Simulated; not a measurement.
# O8Ge4, PBE: a self-consistent calculation at fixed positions

Program: an electronic-structure code (development build), plane waves with its own PAW datasets. The cell matches entry 1525833 of the Crystallography Open Database, at 1.012 times its volume per atom.

## Input

Lengths are in Å, energies in eV and positions fractional. Keys for the starting density, mixing and convergence are left out.

```yaml
crystal:
  lattice:
    - [4.597364, 0.0, 0.0]
    - [0.0, 4.111846, 0.0]
    - [0.0, 0.0, 5.108182]
  atoms:
    - { symbol: O, position: [0.2394, 0.892, 0.4221] }
    - { symbol: O, position: [0.2606, 0.608, 0.9221] }
    - { symbol: O, position: [0.7394, 0.608, 0.5779] }
    - { symbol: O, position: [0.7606, 0.892, 0.0779] }
    - { symbol: O, position: [0.7606, 0.108, 0.5779] }
    - { symbol: O, position: [0.7394, 0.392, 0.0779] }
    - { symbol: O, position: [0.2606, 0.392, 0.4221] }
    - { symbol: O, position: [0.2394, 0.108, 0.9221] }
    - { symbol: Ge, position: [0.5, 0.6613, 0.25] }
    - { symbol: Ge, position: [0.0, 0.8387, 0.75] }
    - { symbol: Ge, position: [0.5, 0.3387, 0.75] }
    - { symbol: Ge, position: [0.0, 0.1613, 0.25] }
kpoints:
  mp_grid: { grid: [4, 5, 4], shift: [0.5, 0.5, 0.0] }
magnetization:
  spin_polarized: false
scf:
  occupations: { method: fermi_dirac }
  lower_state_search: "off"
hamiltonian:
  pseudopotentials: { kind: paw }
  xc: pbe
basis:
  ecutwfc: 420
```

## Result

- Free energy: -21705.7898 eV per cell, -1808.8158 eV per atom (its zero depends on the PAW datasets)
- Energy extrapolated to zero smearing: -21705.7867 eV per cell
- Valence electrons: 104
- k-points at the start of the run: 18
- Spin: not polarised

Electrons near each atom are the smooth valence density's integral over a sphere (radii in Å: O 0.95, Ge 1.40). The spheres may overlap, only waves up to 11 Å⁻¹ are summed, and the values aren't ionic charges.

| Atom | Electrons |
|---|---|
| O 1 | 5.98 |
| O 2 | 5.98 |
| O 3 | 5.98 |
| O 4 | 5.98 |
| O 5 | 5.98 |
| O 6 | 5.98 |
| O 7 | 5.98 |
| O 8 | 5.98 |
| Ge 9 | 15.26 |
| Ge 10 | 15.26 |
| Ge 11 | 15.26 |
| Ge 12 | 15.26 |

Long-wave Fourier components of the smooth valence density, as the integral over the cell of the density times exp(-iG·r), in electrons:

| h k l | d, Å | Re | Im |
|---|---|---|---|
| 1 1 0 | 3.065 | 22.2 | 0.00 |
| 1 -1 0 | 3.065 | 22.2 | 0.00 |
| 1 1 1 | 2.628 | -29.2 | 0.00 |
| 1 1 -1 | 2.628 | 29.2 | 0.00 |
| 1 -1 1 | 2.628 | 29.2 | 0.00 |
| 1 -1 -1 | 2.628 | -29.2 | 0.00 |
| 0 0 2 | 2.554 | -16.7 | 0.00 |
| 2 0 0 | 2.299 | 3.38 | 0.00 |
| 1 0 2 | 2.233 | 23.7 | 0.00 |
| 1 0 -2 | 2.233 | -23.7 | 0.00 |
| 0 2 0 | 2.056 | -7.75 | 0.00 |
| 1 1 2 | 1.962 | -14.8 | 0.00 |
| 1 1 -2 | 1.962 | -14.8 | 0.00 |
| 1 -1 2 | 1.962 | -14.8 | 0.00 |

This state isn't known to be the ground state.
